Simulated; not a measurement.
# K2H2SeY, PBE: a self-consistent calculation at fixed positions

Program: an electronic-structure code (development build), plane waves with its own PAW datasets. The cell is a stack of two films. It was generated, and needn't be a real material.

## Input

Lengths are in Å, energies in eV and positions fractional. Keys for the starting density, mixing and convergence are left out.

```yaml
crystal:
  lattice:
    - [3.994959, 0.091231, -0.046322]
    - [2.076488, 3.639011, -0.037146]
    - [-0.112585, -0.03925, 10.13231]
  atoms:
    - { symbol: K, position: [0.760333, 0.236864, 0.232162] }
    - { symbol: K, position: [0.092785, 0.546843, 0.546844] }
    - { symbol: H, position: [0.082657, 0.565156, 0.078533] }
    - { symbol: H, position: [0.415929, 0.886342, 0.393125] }
    - { symbol: Se, position: [0.393321, 0.683603, 0.908115] }
    - { symbol: "Y", position: [0.707171, 0.012393, 0.730968] }
kpoints:
  mp_grid: { grid: [5, 5, 2], shift: [0.5, 0.5, 0.5] }
magnetization:
  spin_polarized: false
scf:
  occupations: { method: methfessel_paxton, width: 0.2402 }
  lower_state_search: "off"
hamiltonian:
  pseudopotentials: { kind: paw }
  xc: pbe
basis:
  ecutwfc: 420
```

## Result

- Free energy: -12423.7535 eV per cell, -2070.6256 eV per atom (its zero depends on the PAW datasets)
- Energy extrapolated to zero smearing: -12423.7474 eV per cell
- Valence electrons: 47
- k-points at the start of the run: 25
- Spin: not polarised

Electrons near each atom are the smooth valence density's integral over a sphere (radii in Å: K 1.40, H 0.66, Se 1.40, Y 1.40). The spheres may overlap, only waves up to 11 Å⁻¹ are summed, and the values aren't ionic charges.

| Atom | Electrons |
|---|---|
| K 1 | 7.83 |
| K 2 | 8.00 |
| H 3 | 0.55 |
| H 4 | 0.59 |
| Se 5 | 14.85 |
| Y 6 | 8.91 |

Long-wave Fourier components of the smooth valence density, as its integral over the cell times exp(-iG·r), in electrons:

| h k l | d, Å | Re | Im |
|---|---|---|---|
| 0 0 1 | 10.130 | 4.81 | 11.5 |
| 0 0 2 | 5.065 | -2.57 | 5.45 |
| 0 1 0 | 3.591 | -3.76 | 7.39 |
| 1 1 0 | 3.557 | 10.8 | 4.68 |
| 1 0 0 | 3.424 | -5.80 | 0.15 |
| 0 1 -1 | 3.392 | 10.1 | 5.40 |
| 1 1 -1 | 3.381 | 16.5 | -6.44 |
| 0 1 1 | 3.377 | -11.7 | 7.83 |
| 0 0 3 | 3.377 | -4.79 | 13.8 |
| 1 1 1 | 3.332 | 8.44 | -9.40 |
| 1 0 -1 | 3.260 | -14.6 | 2.14 |
| 1 0 1 | 3.228 | -6.10 | -8.43 |
| 1 1 -2 | 2.943 | -12.1 | -13.3 |
| 0 1 -2 | 2.939 | -1.57 | 12.0 |

This state isn't known to be the ground state.
